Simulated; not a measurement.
# Li2Mn2O4, LDA: a self-consistent calculation at fixed positions

Program: an electronic-structure code (development build), plane waves with its own PAW datasets. The cell matches entry 1514028 of the Crystallography Open Database, at 1.011 times its volume per atom.

## Input

Lengths are in Å, energies in eV and positions fractional. Keys for the starting density, mixing and convergence are left out.

```yaml
crystal:
  lattice:
    - [4.59242682, 0.0, 0.0]
    - [0.0, 2.81605681, 0.0]
    - [0.0, 0.0, 5.7700159]
  atoms:
    - { symbol: Li, position: [0.25, 0.25, 0.083] }
    - { symbol: Li, position: [0.75, 0.75, 0.917] }
    - { symbol: Mn, position: [0.25, 0.25, 0.631] }
    - { symbol: Mn, position: [0.75, 0.75, 0.369] }
    - { symbol: O, position: [0.75, 0.25, 0.141] }
    - { symbol: O, position: [0.25, 0.75, 0.859] }
    - { symbol: O, position: [0.75, 0.25, 0.612] }
    - { symbol: O, position: [0.25, 0.75, 0.388] }
kpoints:
  mp_grid: { grid: [4, 6, 3], shift: [0.0, 0.0, 0.5] }
magnetization:
  spin_polarized: false
scf:
  occupations: { method: fermi_dirac }
  lower_state_search: "off"
hamiltonian:
  pseudopotentials: { kind: paw }
  xc: lda
basis:
  ecutwfc: 420
```

## Result

- Free energy: -10308.8143 eV per cell, -1288.6018 eV per atom (its zero depends on the PAW datasets)
- Energy extrapolated to zero smearing: -10308.6286 eV per cell
- Valence electrons: 60
- k-points at the start of the run: 24
- Spin: not polarised

Electrons near each atom are the smooth valence density's integral over a sphere (radii in Å: Li 1.40, Mn 1.40, O 0.95). The spheres may overlap, only waves up to 11 Å⁻¹ are summed, and the values aren't ionic charges.

| Atom | Electrons |
|---|---|
| Li 1 | 3.52 |
| Li 2 | 3.52 |
| Mn 3 | 15.11 |
| Mn 4 | 15.11 |
| O 5 | 5.67 |
| O 6 | 5.67 |
| O 7 | 5.59 |
| O 8 | 5.59 |

Long-wave Fourier components of the smooth valence density, as its integral over the cell times exp(-iG·r), in electrons:

| h k l | d, Å | Re | Im |
|---|---|---|---|
| 0 0 1 | 5.770 | -15.1 | 0.00 |
| 1 0 1 | 3.593 | 15.8 | 0.00 |
| 1 0 -1 | 3.593 | -15.8 | 0.00 |
| 0 1 1 | 2.531 | 10.8 | 0.00 |
| 0 1 -1 | 2.531 | -10.8 | 0.00 |
| 1 0 2 | 2.443 | -5.89 | 0.00 |
| 1 0 -2 | 2.443 | 5.89 | 0.00 |
| 1 1 0 | 2.401 | -6.17 | 0.00 |
| 1 -1 0 | 2.401 | 6.17 | 0.00 |
| 2 0 0 | 2.296 | -34.4 | 0.00 |
| 1 1 1 | 2.216 | 7.68 | 0.00 |
| 1 1 -1 | 2.216 | 7.68 | 0.00 |
| 1 -1 1 | 2.216 | -7.68 | 0.00 |
| 1 -1 -1 | 2.216 | -7.68 | 0.00 |

This state isn't known to be the ground state.
